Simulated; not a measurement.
# HgBr6K2, PBE: a self-consistent calculation at fixed positions

Program: an electronic-structure code (development build), plane waves with its own PAW datasets. The cell is a known structure type with other elements put in, then strained and with its atoms displaced. It was generated, and needn't be a real material.

## Input

Lengths are in Å, energies in eV and positions fractional. Keys for the starting density, mixing and convergence are left out.

```yaml
crystal:
  lattice:
    - [-0.04738, 5.380637, 5.406545]
    - [5.342872, 0.094189, 5.264976]
    - [5.344844, 5.241039, 0.092218]
  atoms:
    - { symbol: Hg, position: [0.997978, 0.996455, 0.003634] }
    - { symbol: Br, position: [0.76412, 0.246068, 0.238384] }
    - { symbol: Br, position: [0.243129, 0.763249, 0.244586] }
    - { symbol: Br, position: [0.237907, 0.762898, 0.769552] }
    - { symbol: Br, position: [0.748934, 0.25272, 0.757163] }
    - { symbol: Br, position: [0.237843, 0.236378, 0.762974] }
    - { symbol: Br, position: [0.758455, 0.758273, 0.24444] }
    - { symbol: K, position: [0.252985, 0.252936, 0.24651] }
    - { symbol: K, position: [0.744407, 0.742795, 0.752328] }
kpoints:
  mp_grid: { grid: [3, 3, 3], shift: [0.0, 0.5, 0.5] }
magnetization:
  spin_polarized: false
scf:
  occupations: { method: fermi_dirac }
  lower_state_search: "off"
hamiltonian:
  pseudopotentials: { kind: paw }
  xc: pbe
basis:
  ecutwfc: 420
```

## Result

- Free energy: -33594.9196 eV per cell, -3732.7688 eV per atom (its zero depends on the PAW datasets)
- Energy extrapolated to zero smearing: -33594.8312 eV per cell
- Valence electrons: 80
- k-points at the start of the run: 14
- Spin: not polarised

Electrons near each atom are the smooth valence density's integral over a sphere (radii in Å: Hg 1.40, Br 1.40, K 1.40). The spheres may overlap, only waves up to 11 Å⁻¹ are summed, and the values aren't ionic charges.

| Atom | Electrons |
|---|---|
| Hg 1 | 18.76 |
| Br 2 | 6.03 |
| Br 3 | 6.05 |
| Br 4 | 6.07 |
| Br 5 | 6.03 |
| Br 6 | 6.05 |
| Br 7 | 6.05 |
| K 8 | 7.77 |
| K 9 | 7.77 |

Long-wave Fourier components of the smooth valence density, as its integral over the cell times exp(-iG·r), in electrons:

| h k l | d, Å | Re | Im |
|---|---|---|---|
| 1 0 0 | 6.254 | 19.1 | 0.23 |
| 1 1 1 | 6.181 | 20.1 | 0.16 |
| 0 0 1 | 6.036 | 19.9 | -0.44 |
| 0 1 0 | 6.033 | 18.7 | 0.34 |
| 0 1 1 | 5.367 | 13.4 | -0.36 |
| 1 1 0 | 5.286 | 13.3 | -0.65 |
| 1 0 1 | 5.260 | 13.1 | -1.00 |
| 2 1 1 | 3.814 | 18.4 | 0.16 |
| 1 0 -1 | 3.783 | 18.5 | 0.39 |
| 1 -1 0 | 3.772 | 18.3 | -1.02 |
| 1 2 1 | 3.749 | 18.3 | 0.85 |
| 1 1 2 | 3.741 | 18.3 | 1.01 |
| 0 1 -1 | 3.648 | 18.1 | 0.77 |
| 1 -1 -1 | 3.255 | 12.3 | 0.13 |

This state isn't known to be the ground state.
